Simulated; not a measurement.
# Sr2MoMgO6, PBE: a self-consistent calculation at fixed positions

Program: an electronic-structure code (development build), plane waves with its own PAW datasets. The cell is strained, with displaced atoms. It was generated, and needn't be a real material.

## Input

Lengths are in Å, energies in eV and positions fractional. Keys for the starting density, mixing and convergence are left out.

```yaml
crystal:
  lattice:
    - [0.015398, 5.611626, -0.068988]
    - [5.601446, 0.015027, 0.02081]
    - [2.791691, 2.861753, -4.05155]
  atoms:
    - { symbol: Sr, position: [0.267962, 0.757387, 0.476964] }
    - { symbol: Sr, position: [0.756078, 0.269492, 0.496051] }
    - { symbol: Mo, position: [0.012697, 0.00065, 0.986398] }
    - { symbol: Mg, position: [0.476111, 0.490677, 0.998855] }
    - { symbol: O, position: [0.231166, 0.1947, 0.547303] }
    - { symbol: O, position: [0.722567, 0.746939, 0.49623] }
    - { symbol: O, position: [0.207916, 0.235666, 0.007056] }
    - { symbol: O, position: [0.763398, 0.720309, 0.017668] }
    - { symbol: O, position: [0.285339, 0.807077, 0.961939] }
    - { symbol: O, position: [0.729511, 0.207746, 0.039735] }
kpoints:
  mp_grid: { grid: [4, 4, 5], shift: [0.5, 0.5, 0.0] }
magnetization:
  spin_polarized: false
scf:
  occupations: { method: fermi_dirac }
  lower_state_search: "off"
hamiltonian:
  pseudopotentials: { kind: paw }
  xc: pbe
basis:
  ecutwfc: 420
```

## Result

- Free energy: -17383.3115 eV per cell, -1738.3312 eV per atom (its zero depends on the PAW datasets)
- Energy extrapolated to zero smearing: -17383.3115 eV per cell
- Valence electrons: 80
- k-points at the start of the run: 40
- Spin: not polarised

Electrons near each atom are the smooth valence density's integral over a sphere (radii in Å: Sr 1.40, Mo 1.40, Mg 1.40, O 0.95). The spheres may overlap, only waves up to 11 Å⁻¹ are summed, and the values aren't ionic charges.

| Atom | Electrons |
|---|---|
| Sr 1 | 8.04 |
| Sr 2 | 8.04 |
| Mo 3 | 14.18 |
| Mg 4 | 9.63 |
| O 5 | 5.81 |
| O 6 | 5.70 |
| O 7 | 5.82 |
| O 8 | 5.70 |
| O 9 | 5.78 |
| O 10 | 5.72 |

Long-wave Fourier components of the smooth valence density, as its integral over the cell times exp(-iG·r), in electrons:

| h k l | d, Å | Re | Im |
|---|---|---|---|
| 1 0 1 | 4.657 | 6.86 | -1.23 |
| 0 1 0 | 4.616 | 6.05 | -0.23 |
| 0 1 1 | 4.581 | 3.81 | 0.15 |
| 1 0 0 | 4.552 | 1.15 | -1.56 |
| 0 0 1 | 4.027 | 15.5 | 0.38 |
| 1 1 1 | 3.975 | 15.1 | 2.08 |
| 1 -1 0 | 3.953 | 15.1 | -0.99 |
| 1 -1 1 | 2.853 | 14.8 | 2.01 |
| 1 1 2 | 2.845 | 14.0 | 0.25 |
| 1 1 0 | 2.812 | 13.3 | -6.03 |
| 2 0 1 | 2.805 | 13.8 | 2.33 |
| 0 2 1 | 2.801 | 14.0 | 1.72 |
| 1 -1 -1 | 2.789 | 13.4 | -1.86 |
| 1 0 2 | 2.445 | 1.67 | -0.39 |

This state isn't known to be the ground state.
